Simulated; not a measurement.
# N5BeRb, PBEsol: a self-consistent calculation at fixed positions

Program: an electronic-structure code (development build), plane waves with its own PAW datasets. The cell is a crystal's, with a point defect. It was generated, and needn't be a real material.

## Input

Lengths are in Å, energies in eV and positions fractional. Keys for the starting density, mixing and convergence are left out.

```yaml
crystal:
  lattice:
    - [3.876523, 2.28942, -0.00206]
    - [3.825566, -2.142213, -0.035045]
    - [0.130907, -0.073363, -6.026052]
  atoms:
    - { symbol: "N", position: [0.325263, 0.310065, 0.195386] }
    - { symbol: "N", position: [0.582925, 0.91213, 0.479099] }
    - { symbol: Be, position: [0.697355, 0.605302, 0.586902] }
    - { symbol: "N", position: [0.658437, 0.676548, 0.826352] }
    - { symbol: "N", position: [0.03595, 0.37341, 0.534724] }
    - { symbol: "N", position: [0.465953, 0.487074, 0.53033] }
    - { symbol: Rb, position: [0.001931, 0.995556, 0.000789] }
kpoints:
  mp_grid: { grid: [5, 5, 3], shift: [0.5, 0.0, 0.5] }
magnetization:
  spin_polarized: false
scf:
  occupations: { method: fermi_dirac, width: 0.0208 }
  lower_state_search: "off"
hamiltonian:
  pseudopotentials: { kind: paw }
  xc: pbesol
basis:
  ecutwfc: 420
```

## Result

- Free energy: -5179.7491 eV per cell, -739.9642 eV per atom (its zero depends on the PAW datasets)
- Energy extrapolated to zero smearing: -5179.7445 eV per cell
- Valence electrons: 36
- k-points at the start of the run: 38
- Spin: not polarised

Electrons near each atom are the smooth valence density's integral over a sphere (radii in Å: N 1.02, Be 1.31, Rb 1.40). The spheres may overlap, only waves up to 11 Å⁻¹ are summed, and the values aren't ionic charges.

| Atom | Electrons |
|---|---|
| N 1 | 4.14 |
| N 2 | 4.45 |
| Be 3 | 7.46 |
| N 4 | 4.49 |
| N 5 | 4.43 |
| N 6 | 4.38 |
| Rb 7 | 7.50 |

Long-wave Fourier components of the smooth valence density, as its integral over the cell times exp(-iG·r), in electrons:

| h k l | d, Å | Re | Im |
|---|---|---|---|
| 0 0 1 | 6.025 | -3.72 | 1.76 |
| 1 0 0 | 3.892 | -2.08 | 1.08 |
| 1 1 0 | 3.849 | -2.79 | -2.50 |
| 0 1 0 | 3.788 | -1.79 | -0.26 |
| 1 1 1 | 3.284 | 12.0 | 1.97 |
| 1 0 -1 | 3.275 | 11.7 | -0.72 |
| 1 0 1 | 3.263 | 0.99 | -0.54 |
| 0 1 1 | 3.252 | 1.61 | -1.16 |
| 1 1 -1 | 3.204 | 0.48 | 0.34 |
| 0 1 -1 | 3.164 | 11.7 | 3.00 |
| 0 0 2 | 3.012 | 9.13 | -1.79 |
| 1 1 2 | 2.404 | 5.11 | -1.56 |
| 0 1 2 | 2.394 | -2.06 | 2.38 |
| 1 0 -2 | 2.387 | 5.92 | 1.92 |

This state isn't known to be the ground state.
